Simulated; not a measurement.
# MnCl2, PBE with spin-orbit coupling: a self-consistent calculation at fixed positions

Program: an electronic-structure code (development build), plane waves with its own PAW datasets. The cell is a known structure type with other elements put in, at an estimated volume. It was generated, and needn't be a real material.

## Input

Lengths are in Å, energies in eV and positions fractional. Keys for the starting density, mixing and convergence are left out.

```yaml
crystal:
  lattice:
    - [3.63862109, 0.0, 0.0]
    - [-1.81931054, 3.1511405, 0.0]
    - [0.0, 0.0, 6.0029524]
  atoms:
    - { symbol: Mn, position: [0.0, 0.0, 0.0], spin: 4.5, spin_axis: [0.0, 0.0, 1.0] }
    - { symbol: Cl, position: [0.33333, 0.66667, 0.25] }
    - { symbol: Cl, position: [0.66667, 0.33333, 0.75] }
kpoints:
  mp_grid: { grid: [6, 6, 3], shift: [0.0, 0.0, 0.0] }
magnetization:
  noncollinear: true
  spin_orbit: true
scf:
  occupations: { method: methfessel_paxton, width: 0.0296 }
hamiltonian:
  pseudopotentials: { kind: paw_fr }
  xc: pbe
basis:
  ecutwfc: 420
```

## Result

- Free energy: -6061.1499 eV per cell, -2020.3833 eV per atom (its zero depends on the PAW datasets)
- Energy extrapolated to zero smearing: -6061.1499 eV per cell
- Valence electrons: 29
- k-points at the start of the run: 17
- Spin: spinor wavefunctions
- Total spin moment of the cell: about (0.0, 0.0, 5.0) μB

Electrons near each atom are the smooth valence density's integral over a sphere (radii in Å: Mn 1.40, Cl 1.28). The spheres may overlap, only waves up to 11 Å⁻¹ are summed, and the values aren't ionic charges. The spin moments are the program's own, under a smooth weight round each atom that overlaps its neighbours', so an atom can show some of a neighbour's spin and they needn't add up to the total.

| Atom | Electrons | Spin moment (x, y, z), μB |
|---|---|---|
| Mn 1 | 13.82 | 0.00, 0.00, 4.19 |
| Cl 2 | 6.22 | 0.00, 0.00, 0.15 |
| Cl 3 | 6.22 | 0.00, 0.00, 0.15 |

Long-wave Fourier components of the smooth valence density, as the integral over the cell of the density times exp(-iG·r), in electrons:

| h k l | d, Å | Re | Im |
|---|---|---|---|
| 0 0 1 | 6.003 | 13.3 | 0.00 |
| 0 1 0 | 3.151 | 6.82 | 0.00 |
| 1 -1 0 | 3.151 | 6.82 | 0.00 |
| 1 0 0 | 3.151 | 6.82 | 0.00 |
| 0 0 2 | 3.002 | 3.31 | 0.00 |
| 0 1 1 | 2.790 | 15.3 | 0.00 |
| 0 1 -1 | 2.790 | 4.39 | 0.00 |
| 1 0 1 | 2.790 | 4.39 | 0.00 |
| 1 0 -1 | 2.790 | 15.3 | 0.00 |
| 1 -1 1 | 2.790 | 15.3 | 0.00 |
| 1 -1 -1 | 2.790 | 4.39 | 0.00 |
| 0 1 2 | 2.173 | 10.1 | 0.00 |
| 0 1 -2 | 2.173 | 9.92 | 0.00 |
| 1 0 2 | 2.173 | 9.92 | 0.00 |

This state isn't known to be the ground state.
